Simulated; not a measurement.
# Rh3PtSr2B4, r2SCAN: a self-consistent calculation at fixed positions

Program: an electronic-structure code (development build), plane waves with its own PAW datasets. The cell is a crystal's, with a point defect. It was generated, and needn't be a real material.

## Input

Lengths are in Å, energies in eV and positions fractional. Keys for the starting density, mixing and convergence are left out.

```yaml
crystal:
  lattice:
    - [0.148018, 4.581594, 3.107147]
    - [-0.105804, -4.544685, 3.049222]
    - [5.414509, 0.125645, -3.040573]
  atoms:
    - { symbol: Rh, position: [0.391135, 0.357711, 0.715497] }
    - { symbol: Rh, position: [0.667263, 0.644942, 0.278073] }
    - { symbol: Pt, position: [0.364872, 0.878461, 0.779539] }
    - { symbol: Rh, position: [0.106118, 0.60853, 0.246578] }
    - { symbol: Sr, position: [0.970952, 0.988115, 0.014121] }
    - { symbol: Sr, position: [0.751632, 0.261357, 0.510827] }
    - { symbol: B, position: [0.310937, 0.656577, 0.002089] }
    - { symbol: B, position: [0.703022, 0.335379, 0.001018] }
    - { symbol: B, position: [0.448657, 0.617065, 0.5045] }
    - { symbol: B, position: [0.078225, 0.918809, 0.499513] }
kpoints:
  mp_grid: { grid: [4, 4, 4], shift: [0.5, 0.0, 0.0] }
magnetization:
  spin_polarized: false
scf:
  occupations: { method: fermi_dirac }
  lower_state_search: "off"
hamiltonian:
  pseudopotentials: { kind: paw }
  xc: r2scan
basis:
  ecutwfc: 500
```

## Result

- Free energy: -39524.0851 eV per cell, -3952.4085 eV per atom (its zero depends on the PAW datasets)
- Energy extrapolated to zero smearing: -39524.0388 eV per cell
- Valence electrons: 101
- k-points at the start of the run: 32
- Spin: not polarised

Electrons near each atom are the smooth valence density's integral over a sphere (radii in Å: Rh 1.40, Pt 1.40, Sr 1.40, B 1.15). The spheres may overlap, only waves up to 11 Å⁻¹ are summed, and the values aren't ionic charges.

| Atom | Electrons |
|---|---|
| Rh 1 | 16.59 |
| Rh 2 | 16.77 |
| Pt 3 | 17.39 |
| Rh 4 | 16.88 |
| Sr 5 | 8.13 |
| Sr 6 | 8.16 |
| B 7 | 2.80 |
| B 8 | 3.00 |
| B 9 | 2.96 |
| B 10 | 3.18 |

Long-wave Fourier components of the smooth valence density, as its integral over the cell times exp(-iG·r), in electrons:

| h k l | d, Å | Re | Im |
|---|---|---|---|
| 0 0 1 | 5.429 | -2.61 | 0.10 |
| 1 0 0 | 4.714 | -11.0 | -9.64 |
| 0 1 -1 | 4.631 | -11.0 | -13.0 |
| 1 0 -1 | 4.565 | -14.7 | 18.3 |
| 0 1 0 | 4.563 | -13.1 | 14.8 |
| 1 -1 0 | 4.558 | -1.33 | -5.71 |
| 1 -1 1 | 3.588 | 1.48 | 0.57 |
| 1 -1 -1 | 3.401 | -1.97 | 2.65 |
| 1 1 -1 | 3.078 | -0.36 | -7.19 |
| 1 0 1 | 3.017 | 22.3 | -23.4 |
| 0 1 -2 | 2.974 | 25.5 | -19.8 |
| 0 1 1 | 2.920 | 22.9 | 20.2 |
| 1 0 -2 | 2.901 | 16.5 | 17.5 |
| 0 0 2 | 2.715 | -24.2 | 1.04 |

This state isn't known to be the ground state.
